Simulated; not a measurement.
# Rb4H4, r2SCAN: a self-consistent calculation at fixed positions

Program: an electronic-structure code (development build), plane waves with its own PAW datasets. The cell is disordered. It was generated, and needn't be a real material.

## Input

Lengths are in Å, energies in eV and positions fractional. Keys for the starting density, mixing and convergence are left out.

```yaml
crystal:
  lattice:
    - [6.562229, -0.333238, 0.143711]
    - [0.395605, 6.404041, 0.517253]
    - [-1.07855, -0.727226, 5.906097]
  atoms:
    - { symbol: Rb, position: [0.267108, 0.492559, 0.99344] }
    - { symbol: Rb, position: [0.716193, 0.456131, 0.622058] }
    - { symbol: Rb, position: [0.327744, 0.003263, 0.392273] }
    - { symbol: Rb, position: [0.77686, 0.965994, 0.021648] }
    - { symbol: H, position: [0.059468, 0.951521, 0.694607] }
    - { symbol: H, position: [0.928279, 0.106865, 0.453489] }
    - { symbol: H, position: [0.103519, 0.327696, 0.551018] }
    - { symbol: H, position: [0.116845, 0.638081, 0.407895] }
kpoints:
  mp_grid: { grid: [3, 3, 3], shift: [0.5, 0.0, 0.5] }
magnetization:
  spin_polarized: false
scf:
  occupations: { method: cold, width: 0.0249 }
  lower_state_search: "off"
hamiltonian:
  pseudopotentials: { kind: paw }
  xc: r2scan
basis:
  ecutwfc: 500
```

## Result

- Free energy: -13172.1640 eV per cell, -1646.5205 eV per atom (its zero depends on the PAW datasets)
- Energy extrapolated to zero smearing: -13172.1641 eV per cell
- Valence electrons: 40
- k-points at the start of the run: 14
- Spin: not polarised

Electrons near each atom are the smooth valence density's integral over a sphere (radii in Å: Rb 1.40, H 0.66). The spheres may overlap, only waves up to 11 Å⁻¹ are summed, and the values aren't ionic charges.

| Atom | Electrons |
|---|---|
| Rb 1 | 7.45 |
| Rb 2 | 7.45 |
| Rb 3 | 7.47 |
| Rb 4 | 7.46 |
| H 5 | 0.54 |
| H 6 | 0.53 |
| H 7 | 0.55 |
| H 8 | 0.54 |

Long-wave Fourier components of the smooth valence density, as the integral over the cell of the density times exp(-iG·r), in electrons:

| h k l | d, Å | Re | Im |
|---|---|---|---|
| 1 0 0 | 6.497 | -0.72 | -0.80 |
| 0 1 0 | 6.428 | 0.80 | -1.33 |
| 0 0 1 | 5.971 | 0.11 | 0.20 |
| 1 0 -1 | 4.768 | 7.15 | -0.56 |
| 1 1 0 | 4.581 | 1.14 | 1.96 |
| 1 -1 0 | 4.559 | 0.35 | 1.14 |
| 0 1 -1 | 4.490 | -2.21 | 10.8 |
| 0 1 1 | 4.268 | 0.76 | -4.73 |
| 1 0 1 | 4.100 | -4.71 | 1.78 |
| 1 1 -1 | 3.913 | -1.56 | 13.9 |
| 1 -1 -1 | 3.751 | 3.30 | 13.7 |
| 1 -1 1 | 3.508 | 6.20 | 17.3 |
| 1 1 1 | 3.408 | 1.39 | 19.0 |
| 2 0 0 | 3.249 | -14.4 | 2.90 |

This state isn't known to be the ground state.
